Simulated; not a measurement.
# Sr2CaMoO6, r2SCAN with spin-orbit coupling: a self-consistent calculation at fixed positions

Program: an electronic-structure code (development build), plane waves with its own PAW datasets. The cell is a known structure type with other elements put in, at an estimated volume. It was generated, and needn't be a real material.

## Input

Lengths are in Å, energies in eV and positions fractional. Keys for the starting density, mixing and convergence are left out.

```yaml
crystal:
  lattice:
    - [0.0, 4.04712, 4.04712]
    - [4.04712, 0.0, 4.04712]
    - [4.04712, 4.04712, 0.0]
  atoms:
    - { symbol: Sr, position: [0.25, 0.25, 0.25] }
    - { symbol: Sr, position: [0.75, 0.75, 0.75] }
    - { symbol: Ca, position: [0.0, 0.0, 0.0] }
    - { symbol: Mo, position: [0.5, 0.5, 0.5] }
    - { symbol: O, position: [0.72814, 0.27186, 0.27186] }
    - { symbol: O, position: [0.27186, 0.72814, 0.27186] }
    - { symbol: O, position: [0.27186, 0.72814, 0.72814] }
    - { symbol: O, position: [0.72814, 0.27186, 0.72814] }
    - { symbol: O, position: [0.27186, 0.27186, 0.72814] }
    - { symbol: O, position: [0.72814, 0.72814, 0.27186] }
kpoints:
  mp_grid: { grid: [4, 4, 4], shift: [0.0, 0.0, 0.0] }
magnetization:
  noncollinear: true
  spin_orbit: true
scf:
  occupations: { method: gaussian, width: 0.0183 }
hamiltonian:
  pseudopotentials: { kind: paw_fr }
  xc: r2scan
basis:
  ecutwfc: 500
```

## Result

- Free energy: -17308.4390 eV per cell, -1730.8439 eV per atom (its zero depends on the PAW datasets)
- Energy extrapolated to zero smearing: -17308.4390 eV per cell
- Valence electrons: 80
- k-points at the start of the run: 8
- Spin: spinor wavefunctions, with every site's spin moment under 0.01 μB

Electrons near each atom are the smooth valence density's integral over a sphere (radii in Å: Sr 1.40, Ca 1.40, Mo 1.40, O 0.95). The spheres may overlap, only waves up to 11 Å⁻¹ are summed, and the values aren't ionic charges.

| Atom | Electrons |
|---|---|
| Sr 1 | 7.96 |
| Sr 2 | 7.96 |
| Ca 3 | 9.02 |
| Mo 4 | 14.60 |
| O 5 | 5.82 |
| O 6 | 5.82 |
| O 7 | 5.82 |
| O 8 | 5.82 |
| O 9 | 5.82 |
| O 10 | 5.82 |

Long-wave Fourier components of the smooth valence density, as the integral over the cell of the density times exp(-iG·r), in electrons:

| h k l | d, Å | Re | Im |
|---|---|---|---|
| 0 0 1 | 4.673 | -7.24 | 0.00 |
| 0 1 0 | 4.673 | -7.24 | 0.00 |
| 1 0 0 | 4.673 | -7.24 | 0.00 |
| 1 1 1 | 4.673 | -7.24 | 0.00 |
| 0 1 1 | 4.047 | 15.1 | 0.00 |
| 1 0 1 | 4.047 | 15.1 | 0.00 |
| 1 1 0 | 4.047 | 15.1 | 0.00 |
| 0 1 -1 | 2.862 | 13.1 | 0.00 |
| 1 0 -1 | 2.862 | 13.1 | 0.00 |
| 1 1 2 | 2.862 | 13.1 | 0.00 |
| 1 2 1 | 2.862 | 13.1 | 0.00 |
| 1 -1 0 | 2.862 | 13.1 | 0.00 |
| 2 1 1 | 2.862 | 13.1 | 0.00 |
| 0 1 2 | 2.441 | -0.18 | 0.00 |

This state isn't known to be the ground state.
